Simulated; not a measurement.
# AgBr, PBEsol: a self-consistent calculation at fixed positions

Program: an electronic-structure code (development build), plane waves with its own PAW datasets. The cell is a known structure type with other elements put in, at an estimated volume. It was generated, and needn't be a real material.

## Input

Lengths are in Å, energies in eV and positions fractional. Keys for the starting density, mixing and convergence are left out.

```yaml
crystal:
  lattice:
    - [0.0, 3.050816, 3.050816]
    - [3.050816, 0.0, 3.050816]
    - [3.050816, 3.050816, 0.0]
  atoms:
    - { symbol: Ag, position: [0.0, 0.0, 0.0] }
    - { symbol: Br, position: [0.25, 0.25, 0.25] }
kpoints:
  mp_grid: { grid: [5, 5, 5], shift: [0.0, 0.0, 0.0] }
magnetization:
  spin_polarized: false
scf:
  occupations: { method: fermi_dirac }
  lower_state_search: "off"
hamiltonian:
  pseudopotentials: { kind: paw }
  xc: pbesol
basis:
  ecutwfc: 420
```

## Result

- Free energy: -10259.2325 eV per cell, -5129.6163 eV per atom (its zero depends on the PAW datasets)
- Energy extrapolated to zero smearing: -10259.2323 eV per cell
- Valence electrons: 26
- k-points at the start of the run: 10
- Spin: not polarised

Electrons near each atom are the smooth valence density's integral over a sphere (radii in Å: Ag 1.40, Br 1.40). The spheres may overlap, only waves up to 11 Å⁻¹ are summed, and the values aren't ionic charges.

| Atom | Electrons |
|---|---|
| Ag 1 | 18.01 |
| Br 2 | 6.13 |

Long-wave Fourier components of the smooth valence density, as its integral over the cell times exp(-iG·r), in electrons:

| h k l | d, Å | Re | Im |
|---|---|---|---|
| 0 1 0 | 3.523 | 14.0 | -3.65 |
| 1 0 0 | 3.523 | 14.0 | -3.65 |
| 0 0 1 | 3.523 | 14.0 | -3.65 |
| 1 1 1 | 3.523 | 14.0 | 3.65 |
| 0 1 1 | 3.051 | 9.89 | 0.00 |
| 1 0 1 | 3.051 | 9.89 | 0.00 |
| 1 1 0 | 3.051 | 9.89 | 0.00 |
| 0 1 -1 | 2.157 | 10.4 | 0.00 |
| 1 0 -1 | 2.157 | 10.4 | 0.00 |
| 1 1 2 | 2.157 | 10.4 | 0.00 |
| 1 2 1 | 2.157 | 10.4 | 0.00 |
| 1 -1 0 | 2.157 | 10.4 | 0.00 |
| 2 1 1 | 2.157 | 10.4 | 0.00 |
| 0 2 1 | 1.840 | 7.44 | 0.42 |

This state isn't known to be the ground state.
